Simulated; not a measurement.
# Ni6F2, BLYP: a self-consistent calculation at fixed positions

Program: an electronic-structure code (development build), plane waves with its own PAW datasets. The cell is a known structure type with other elements put in, then strained and with its atoms displaced. It was generated, and needn't be a real material.

## Input

Lengths are in Å, energies in eV and positions fractional. Keys for the starting density, mixing and convergence are left out.

```yaml
crystal:
  lattice:
    - [2.490014, 4.267586, 0.009567]
    - [-2.477979, 4.260637, 0.030709]
    - [-0.017012, 0.018712, 3.929731]
  atoms:
    - { symbol: Ni, position: [0.86223, 0.786357, 0.284407] }
    - { symbol: Ni, position: [0.193335, 0.628754, 0.784499] }
    - { symbol: Ni, position: [0.31076, 0.818796, 0.258623] }
    - { symbol: Ni, position: [0.166981, 0.221972, 0.746498] }
    - { symbol: Ni, position: [0.856358, 0.35152, 0.207976] }
    - { symbol: Ni, position: [0.71475, 0.131612, 0.749719] }
    - { symbol: F, position: [0.291556, 0.310208, 0.251398] }
    - { symbol: F, position: [0.662817, 0.655415, 0.761895] }
kpoints:
  mp_grid: { grid: [4, 4, 5], shift: [0.5, 0.0, 0.0] }
magnetization:
  spin_polarized: false
scf:
  occupations: { method: fermi_dirac }
  lower_state_search: "off"
hamiltonian:
  pseudopotentials: { kind: paw }
  xc: blyp
basis:
  ecutwfc: 420
```

## Result

- Free energy: -36703.2687 eV per cell, -4587.9086 eV per atom (its zero depends on the PAW datasets)
- Energy extrapolated to zero smearing: -36702.9981 eV per cell
- Valence electrons: 122
- k-points at the start of the run: 40
- Spin: not polarised

Electrons near each atom are the smooth valence density's integral over a sphere (radii in Å: Ni 1.38, F 0.96). The spheres may overlap, only waves up to 11 Å⁻¹ are summed, and the values aren't ionic charges.

| Atom | Electrons |
|---|---|
| Ni 1 | 17.86 |
| Ni 2 | 17.96 |
| Ni 3 | 17.66 |
| Ni 4 | 17.97 |
| Ni 5 | 17.93 |
| Ni 6 | 17.63 |
| F 7 | 6.72 |
| F 8 | 6.67 |

Long-wave Fourier components of the smooth valence density, as its integral over the cell times exp(-iG·r), in electrons:

| h k l | d, Å | Re | Im |
|---|---|---|---|
| 1 0 0 | 4.298 | 18.9 | -3.92 |
| 0 1 0 | 4.287 | -2.35 | 0.68 |
| 1 1 0 | 4.264 | 1.84 | 1.08 |
| 0 0 1 | 3.929 | 3.17 | 0.55 |
| 0 1 1 | 2.915 | 13.5 | -3.02 |
| 1 0 -1 | 2.904 | -7.60 | 3.73 |
| 1 1 1 | 2.903 | -14.4 | -2.52 |
| 1 0 1 | 2.896 | 10.1 | -5.43 |
| 0 1 -1 | 2.879 | -23.9 | -3.99 |
| 1 1 -1 | 2.876 | 21.2 | -3.05 |
| 1 -1 0 | 2.484 | -14.3 | 9.55 |
| 2 1 0 | 2.470 | -14.4 | 2.67 |
| 1 2 0 | 2.464 | -11.1 | 12.6 |
| 2 0 0 | 2.149 | -42.0 | 6.18 |

This state isn't known to be the ground state.
